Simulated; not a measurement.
# Ti4C2S2, r2SCAN: a self-consistent calculation at fixed positions

Program: an electronic-structure code (development build), plane waves with its own PAW datasets. The cell is disordered. It was generated, and needn't be a real material.

## Input

Lengths are in Å, energies in eV and positions fractional. Keys for the starting density, mixing and convergence are left out.

```yaml
crystal:
  lattice:
    - [4.609137, -0.227041, 0.168536]
    - [-1.100885, 4.8556, -0.242149]
    - [-0.471648, -0.60887, 4.630848]
  atoms:
    - { symbol: Ti, position: [0.879347, 0.741578, 0.201882] }
    - { symbol: Ti, position: [0.937876, 0.005926, 0.744669] }
    - { symbol: Ti, position: [0.368315, 0.69106, 0.556815] }
    - { symbol: Ti, position: [0.526124, 0.294709, 0.834658] }
    - { symbol: C, position: [0.347463, 0.086564, 0.387734] }
    - { symbol: C, position: [0.850433, 0.193288, 0.361555] }
    - { symbol: S, position: [0.138992, 0.391824, 0.119867] }
    - { symbol: S, position: [0.444566, 0.879069, 0.058024] }
kpoints:
  mp_grid: { grid: [4, 4, 4], shift: [0.5, 0.0, 0.0] }
magnetization:
  spin_polarized: false
scf:
  occupations: { method: fermi_dirac }
  lower_state_search: "off"
hamiltonian:
  pseudopotentials: { kind: paw }
  xc: r2scan
basis:
  ecutwfc: 500
```

## Result

- Free energy: -12327.4287 eV per cell, -1540.9286 eV per atom (its zero depends on the PAW datasets)
- Energy extrapolated to zero smearing: -12327.3169 eV per cell
- Valence electrons: 68
- k-points at the start of the run: 32
- Spin: not polarised

Electrons near each atom are the smooth valence density's integral over a sphere (radii in Å: Ti 1.40, C 1.06, S 1.32). The spheres may overlap, only waves up to 11 Å⁻¹ are summed, and the values aren't ionic charges.

| Atom | Electrons |
|---|---|
| Ti 1 | 11.34 |
| Ti 2 | 11.28 |
| Ti 3 | 11.23 |
| Ti 4 | 11.24 |
| C 5 | 3.72 |
| C 6 | 3.57 |
| S 7 | 5.91 |
| S 8 | 5.95 |

Long-wave Fourier components of the smooth valence density, as its integral over the cell times exp(-iG·r), in electrons:

| h k l | d, Å | Re | Im |
|---|---|---|---|
| 0 1 0 | 4.726 | 6.60 | 4.58 |
| 0 0 1 | 4.615 | 0.78 | 3.18 |
| 1 0 0 | 4.422 | -1.25 | 0.15 |
| 1 -1 0 | 3.811 | 5.65 | 0.67 |
| 0 1 -1 | 3.634 | -9.95 | -10.0 |
| 1 0 -1 | 3.373 | 0.07 | 12.6 |
| 0 1 1 | 3.047 | 7.33 | -1.12 |
| 1 0 1 | 3.039 | 2.78 | -1.85 |
| 1 -1 1 | 3.015 | 1.07 | -4.47 |
| 1 -1 -1 | 2.867 | 5.46 | -11.4 |
| 1 1 0 | 2.852 | 7.55 | 7.97 |
| 1 1 -1 | 2.638 | -4.77 | -10.4 |
| 1 -2 0 | 2.383 | 9.59 | 0.22 |
| 0 2 0 | 2.363 | -9.49 | -1.51 |

This state isn't known to be the ground state.
